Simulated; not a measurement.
# Sn2Ge4Hg2, a composed functional: a self-consistent calculation at fixed positions

Program: an electronic-structure code (development build), plane waves with its own PAW datasets. The cell is a known structure type with other elements put in, then strained and with its atoms displaced. It was generated, and needn't be a real material.

## Input

Lengths are in Å, energies in eV and positions fractional. Keys for the starting density, mixing and convergence are left out.

```yaml
crystal:
  lattice:
    - [-0.019576, 5.927943, 0.10036]
    - [5.903461, -0.019576, 0.155533]
    - [2.78641, 2.853824, -6.016918]
  atoms:
    - { symbol: Sn, position: [0.498149, 0.492166, 0.98039] }
    - { symbol: Sn, position: [0.236804, 0.75622, 0.507469] }
    - { symbol: Ge, position: [0.363684, 0.341132, 0.746737] }
    - { symbol: Ge, position: [0.637467, 0.104345, 0.254889] }
    - { symbol: Ge, position: [0.848848, 0.893661, 0.763581] }
    - { symbol: Ge, position: [0.093953, 0.608758, 0.252501] }
    - { symbol: Hg, position: [0.004987, 0.989765, 0.996415] }
    - { symbol: Hg, position: [0.755214, 0.2276, 0.504385] }
kpoints:
  mp_grid: { grid: [4, 4, 3], shift: [0.0, 0.5, 0.5] }
magnetization:
  spin_polarized: false
scf:
  occupations: { method: fermi_dirac }
  lower_state_search: "off"
hamiltonian:
  pseudopotentials: { kind: paw }
  xc: { exchange: { pbe: 0.18, rpw86: 0.82 }, correlation: lda }
basis:
  ecutwfc: 420
```

## Result

- Free energy: -57615.2347 eV per cell, -7201.9043 eV per atom (its zero depends on the PAW datasets)
- Energy extrapolated to zero smearing: -57615.1660 eV per cell
- Valence electrons: 124
- k-points at the start of the run: 24
- Spin: not polarised

Electrons near each atom are the smooth valence density's integral over a sphere (radii in Å: Sn 1.40, Ge 1.40, Hg 1.40). The spheres may overlap, only waves up to 11 Å⁻¹ are summed, and the values aren't ionic charges.

| Atom | Electrons |
|---|---|
| Sn 1 | 12.38 |
| Sn 2 | 12.34 |
| Ge 3 | 13.07 |
| Ge 4 | 12.98 |
| Ge 5 | 13.15 |
| Ge 6 | 12.99 |
| Hg 7 | 18.88 |
| Hg 8 | 18.87 |

Long-wave Fourier components of the smooth valence density, as its integral over the cell times exp(-iG·r), in electrons:

| h k l | d, Å | Re | Im |
|---|---|---|---|
| 0 0 1 | 6.136 | 0.15 | 2.88 |
| 0 1 0 | 5.426 | 11.5 | -7.28 |
| 1 0 0 | 5.407 | 8.36 | 8.07 |
| 1 0 1 | 5.267 | 6.83 | -9.42 |
| 0 1 1 | 5.211 | 6.49 | 8.61 |
| 1 -1 0 | 4.197 | 0.01 | 2.38 |
| 1 1 1 | 4.164 | -0.10 | 1.92 |
| 1 1 0 | 3.546 | 39.6 | 44.3 |
| 1 -1 1 | 3.485 | 46.8 | 39.0 |
| 0 1 -1 | 3.446 | 0.61 | 4.26 |
| 1 -1 -1 | 3.443 | 46.8 | -44.2 |
| 1 0 -1 | 3.420 | 2.68 | -1.12 |
| 1 1 2 | 3.353 | 49.2 | -36.1 |
| 1 0 2 | 3.315 | 2.93 | 1.10 |

This state isn't known to be the ground state.
